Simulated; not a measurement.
# TiNaO2, r2SCANh: a self-consistent calculation at fixed positions

Program: an electronic-structure code (development build), plane waves with its own PAW datasets. The cell is a known structure type with other elements put in, at an estimated volume. It was generated, and needn't be a real material.

## Input

Lengths are in Å, energies in eV and positions fractional. Keys for the starting density, mixing and convergence are left out.

```yaml
crystal:
  lattice:
    - [1.537794, 2.663535, 0.0]
    - [-1.537794, 2.663535, 0.0]
    - [0.0, -1.775687, 5.601789]
  atoms:
    - { symbol: Ti, position: [0.5, 0.5, 0.5], spin: 1.0 }
    - { symbol: Na, position: [0.0, 0.0, 0.0], spin: 0.0 }
    - { symbol: O, position: [0.235, 0.235, 0.705], spin: 0.0 }
    - { symbol: O, position: [0.765, 0.765, 0.295], spin: 0.0 }
kpoints:
  mp_grid: { grid: [7, 7, 3], shift: [0, 0, 0] }
magnetization:
  spin_polarized: true
scf:
  occupations: { method: gaussian, width: 0.0584 }
hamiltonian:
  pseudopotentials: { kind: paw }
  xc: r2scanh
basis:
  ecutwfc: 500
```

## Result

- Free energy: -5134.6806 eV per cell, -1283.6701 eV per atom (its zero depends on the PAW datasets)
- Energy extrapolated to zero smearing: -5134.6806 eV per cell
- Valence electrons: 33
- k-points at the start of the run: 44
- Spin: collinear
- Total spin moment of the cell: about 1.0 μB

Electrons near each atom are the smooth valence density's integral over a sphere (radii in Å: Ti 1.40, Na 1.40, O 0.95). The spheres may overlap, only waves up to 11 Å⁻¹ are summed, and the values aren't ionic charges. The spin moments are the program's own, from other spheres that don't overlap.

| Atom | Electrons | Spin moment, μB |
|---|---|---|
| Ti 1 | 11.18 | 0.71 |
| Na 2 | 8.43 | 0.00 |
| O 3 | 5.74 | 0.02 |
| O 4 | 5.74 | 0.02 |

Long-wave Fourier components of the smooth valence density, as its integral over the cell times exp(-iG·r), in electrons:

| h k l | d, Å | Re | Im |
|---|---|---|---|
| 0 0 1 | 5.602 | -5.14 | 0.00 |
| 0 0 2 | 2.801 | 5.93 | 0.00 |
| 0 1 0 | 2.631 | 0.61 | 0.00 |
| 1 1 -1 | 2.631 | 0.69 | 0.00 |
| 1 0 0 | 2.631 | 0.61 | 0.00 |
| 0 1 -1 | 2.539 | 4.61 | 0.00 |
| 1 1 0 | 2.539 | 4.49 | 0.00 |
| 1 0 -1 | 2.539 | 4.61 | 0.00 |
| 0 1 1 | 2.250 | 18.0 | 0.00 |
| 1 1 -2 | 2.250 | 17.9 | 0.00 |
| 1 0 1 | 2.250 | 18.0 | 0.00 |
| 0 1 -2 | 2.087 | 3.25 | 0.00 |
| 1 1 1 | 2.087 | 3.43 | 0.00 |
| 1 0 -2 | 2.087 | 3.25 | 0.00 |

This state isn't known to be the ground state. A hybrid can settle in a wrong state on a partly filled d or f shell, so these values are doubtful.
